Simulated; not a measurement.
# CoO3La, r2SCAN: a self-consistent calculation at fixed positions

Program: an electronic-structure code (development build), plane waves with its own PAW datasets. The cell is a known structure type with other elements put in, at an estimated volume. It was generated, and needn't be a real material.

## Input

Lengths are in Å, energies in eV and positions fractional. Keys for the starting density, mixing and convergence are left out.

```yaml
crystal:
  lattice:
    - [3.90747543, 0.0, 0.0]
    - [0.0, 3.90747543, 0.0]
    - [0.0, 0.0, 3.90747543]
  atoms:
    - { symbol: Co, position: [0.0, 0.0, 0.0], spin: 4.0 }
    - { symbol: O, position: [0.5, 0.0, 0.0] }
    - { symbol: O, position: [0.0, 0.5, 0.0] }
    - { symbol: O, position: [0.0, 0.0, 0.5] }
    - { symbol: La, position: [0.5, 0.5, 0.5] }
kpoints:
  mp_grid: { grid: [5, 5, 5], shift: [0.0, 0.0, 0.0] }
magnetization:
  spin_polarized: true
scf:
  occupations: { method: gaussian, width: 0.0137 }
hamiltonian:
  pseudopotentials: { kind: paw }
  xc: r2scan
basis:
  ecutwfc: 500
```

## Result

- Free energy: -13106.5429 eV per cell, -2621.3086 eV per atom (its zero depends on the PAW datasets)
- Energy extrapolated to zero smearing: -13106.5428 eV per cell
- Valence electrons: 46
- k-points at the start of the run: 63 (the crystal's symmetry wasn't imposed)
- Spin: collinear
- Total spin moment of the cell: about 2.0 μB

Electrons near each atom are the smooth valence density's integral over a sphere (radii in Å: Co 1.39, O 0.95, La 1.40). The spheres may overlap, only waves up to 11 Å⁻¹ are summed, and the values aren't ionic charges. The spin moments are the program's own, from other spheres that don't overlap.

| Atom | Electrons | Spin moment, μB |
|---|---|---|
| Co 1 | 17.40 | 1.85 |
| O 2 | 5.71 | 0.01 |
| O 3 | 5.71 | 0.01 |
| O 4 | 5.71 | 0.01 |
| La 5 | 8.03 | 0.00 |

Long-wave Fourier components of the smooth valence density, as its integral over the cell times exp(-iG·r), in electrons:

| h k l | d, Å | Re | Im |
|---|---|---|---|
| 0 0 1 | 3.908 | 13.2 | 0.00 |
| 0 1 0 | 3.908 | 13.2 | 0.00 |
| 1 0 0 | 3.908 | 13.2 | 0.00 |
| 0 1 1 | 2.763 | 11.0 | 0.00 |
| 0 1 -1 | 2.763 | 11.0 | 0.00 |
| 1 0 1 | 2.763 | 11.0 | 0.00 |
| 1 0 -1 | 2.763 | 11.0 | 0.00 |
| 1 1 0 | 2.763 | 11.0 | 0.00 |
| 1 -1 0 | 2.763 | 11.0 | 0.00 |
| 1 1 1 | 2.256 | -2.24 | 0.00 |
| 1 1 -1 | 2.256 | -2.27 | 0.00 |
| 1 -1 1 | 2.256 | -2.27 | 0.00 |
| 1 -1 -1 | 2.256 | -2.27 | 0.00 |
| 0 0 2 | 1.954 | 19.4 | 0.00 |

This state isn't known to be the ground state.
